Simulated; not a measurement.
# Sc3Ag3Sn3, HSE06: a self-consistent calculation at fixed positions

Program: an electronic-structure code (development build), plane waves with its own PAW datasets. The cell matches entry 4307156 of the Crystallography Open Database, at 1.005 times its volume per atom.

## Input

Lengths are in Å, energies in eV and positions fractional. Keys for the starting density, mixing and convergence are left out.

```yaml
crystal:
  lattice:
    - [3.546387, 6.14252, 0.0]
    - [-3.546387, 6.14252, 0.0]
    - [0.0, 0.0, 4.345601]
  atoms:
    - { symbol: Sc, position: [0.5618, 0.4382, 0.5] }
    - { symbol: Sc, position: [0.4382, 0.0, 0.5] }
    - { symbol: Sc, position: [0.0, 0.5618, 0.5] }
    - { symbol: Ag, position: [0.2434, 0.7566, 0.0] }
    - { symbol: Ag, position: [0.7566, 0.0, 0.0] }
    - { symbol: Ag, position: [0.0, 0.2434, 0.0] }
    - { symbol: Sn, position: [0.6667, 0.6666, 0.0] }
    - { symbol: Sn, position: [0.3333, 0.3334, 0.0] }
    - { symbol: Sn, position: [0.0, 0.0, 0.5] }
kpoints:
  mp_grid: { grid: [2, 2, 3], shift: [0, 0, 0] }
magnetization:
  spin_polarized: false
scf:
  occupations: { method: gaussian, width: 0.0601 }
hamiltonian:
  pseudopotentials: { kind: paw }
  xc: hse06
basis:
  ecutwfc: 420
```

## Result

The hybrid ran on the mesh above. Its free energy and density were then corrected to a 3×3×4 mesh, by adding the change that a PBE run showed between the two meshes.

- Free energy: -47278.9710 eV per cell, -5253.2190 eV per atom (its zero depends on the PAW datasets)
- Valence electrons: 132
- k-points at the start of the run: 6
- Spin: not polarised

Electrons near each atom are the smooth valence density's integral over a sphere (radii in Å: Sc 1.40, Ag 1.40, Sn 1.40). The spheres may overlap, only waves up to 11 Å⁻¹ are summed, and the values aren't ionic charges.

| Atom | Electrons |
|---|---|
| Sc 1 | 9.34 |
| Sc 2 | 9.34 |
| Sc 3 | 9.34 |
| Ag 4 | 18.24 |
| Ag 5 | 18.24 |
| Ag 6 | 18.24 |
| Sn 7 | 12.51 |
| Sn 8 | 12.51 |
| Sn 9 | 12.42 |

Long-wave Fourier components of the smooth valence density, as its integral over the cell times exp(-iG·r), in electrons:

| h k l | d, Å | Re | Im |
|---|---|---|---|
| 0 1 0 | 6.143 | 10.5 | 0.00 |
| 1 0 0 | 6.143 | 10.6 | 0.00 |
| 1 1 0 | 6.143 | 10.6 | 0.00 |
| 0 0 1 | 4.346 | 32.9 | 0.00 |
| 0 1 1 | 3.548 | 2.60 | 0.00 |
| 0 1 -1 | 3.548 | 2.60 | 0.00 |
| 1 0 1 | 3.548 | 2.61 | 0.00 |
| 1 0 -1 | 3.548 | 2.61 | 0.00 |
| 1 1 1 | 3.548 | 2.61 | 0.00 |
| 1 1 -1 | 3.548 | 2.61 | 0.00 |
| 1 -1 0 | 3.546 | 7.15 | 16.7 |
| 1 2 0 | 3.546 | 7.15 | 16.7 |
| 2 1 0 | 3.546 | 7.15 | -16.7 |
| 0 2 0 | 3.071 | 2.50 | 0.00 |

This state isn't known to be the ground state.
